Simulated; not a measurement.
# Bi4S4Cl4, r2SCAN: a self-consistent calculation at fixed positions

Program: an electronic-structure code (development build), plane waves with its own PAW datasets. The cell is a known structure type with other elements put in, at an estimated volume, with no exact symmetry. It was generated, and needn't be a real material.

## Input

Lengths are in Å, energies in eV and positions fractional. Keys for the starting density, mixing and convergence are left out.

```yaml
crystal:
  lattice:
    - [7.98172511, 0.00209089, -0.06369919]
    - [0.0025288, 9.61925816, -0.05017836]
    - [-0.03184959, -0.02074381, 3.93827217]
  atoms:
    - { symbol: Bi, position: [0.18087, 0.128271, 0.255377] }
    - { symbol: Bi, position: [0.869738, 0.83518, 0.847339] }
    - { symbol: Bi, position: [0.656531, 0.372461, 0.261393] }
    - { symbol: Bi, position: [0.342013, 0.643131, 0.847039] }
    - { symbol: S, position: [0.817632, 0.015403, 0.328137] }
    - { symbol: S, position: [0.206727, 0.962388, 0.710062] }
    - { symbol: S, position: [0.338138, 0.480538, 0.251224] }
    - { symbol: S, position: [0.76013, 0.521804, 0.728407] }
    - { symbol: Cl, position: [0.462814, 0.803445, 0.30279] }
    - { symbol: Cl, position: [0.53524, 0.157608, 0.675115] }
    - { symbol: Cl, position: [0.992453, 0.684178, 0.275394] }
    - { symbol: Cl, position: [0.01681, 0.338716, 0.769805] }
kpoints:
  mp_grid: { grid: [3, 2, 5], shift: [0.5, 0.5, 0.5] }
magnetization:
  spin_polarized: false
scf:
  occupations: { method: fermi_dirac }
  lower_state_search: "off"
hamiltonian:
  pseudopotentials: { kind: paw }
  xc: r2scan
basis:
  ecutwfc: 500
```

## Result

- Free energy: -57605.9099 eV per cell, -4800.4925 eV per atom (its zero depends on the PAW datasets)
- Energy extrapolated to zero smearing: -57605.9080 eV per cell
- Valence electrons: 112
- k-points at the start of the run: 15
- Spin: not polarised

Electrons near each atom are the smooth valence density's integral over a sphere (radii in Å: Bi 1.40, S 1.32, Cl 1.28). The spheres may overlap, only waves up to 11 Å⁻¹ are summed, and the values aren't ionic charges.

| Atom | Electrons |
|---|---|
| Bi 1 | 12.61 |
| Bi 2 | 12.70 |
| Bi 3 | 12.66 |
| Bi 4 | 12.83 |
| S 5 | 5.25 |
| S 6 | 5.38 |
| S 7 | 5.52 |
| S 8 | 5.34 |
| Cl 9 | 6.26 |
| Cl 10 | 6.18 |
| Cl 11 | 6.31 |
| Cl 12 | 6.18 |

Long-wave Fourier components of the smooth valence density, as its integral over the cell times exp(-iG·r), in electrons:

| h k l | d, Å | Re | Im |
|---|---|---|---|
| 0 1 0 | 9.619 | -1.98 | 4.70 |
| 1 0 0 | 7.981 | 1.53 | -2.29 |
| 1 1 0 | 6.143 | 13.5 | -0.81 |
| 1 -1 0 | 6.141 | 10.2 | -7.58 |
| 0 2 0 | 4.809 | -4.31 | -0.74 |
| 1 2 0 | 4.120 | -26.9 | 3.31 |
| 1 -2 0 | 4.119 | 24.7 | -3.82 |
| 2 0 0 | 3.990 | -8.07 | 6.58 |
| 0 0 1 | 3.938 | 3.19 | -3.37 |
| 2 1 0 | 3.686 | -30.4 | 1.21 |
| 2 -1 0 | 3.685 | 29.6 | -5.53 |
| 0 1 -1 | 3.658 | 9.00 | 8.84 |
| 0 1 1 | 3.631 | -16.7 | 8.07 |
| 1 0 -1 | 3.554 | 4.49 | -6.19 |

This state isn't known to be the ground state.
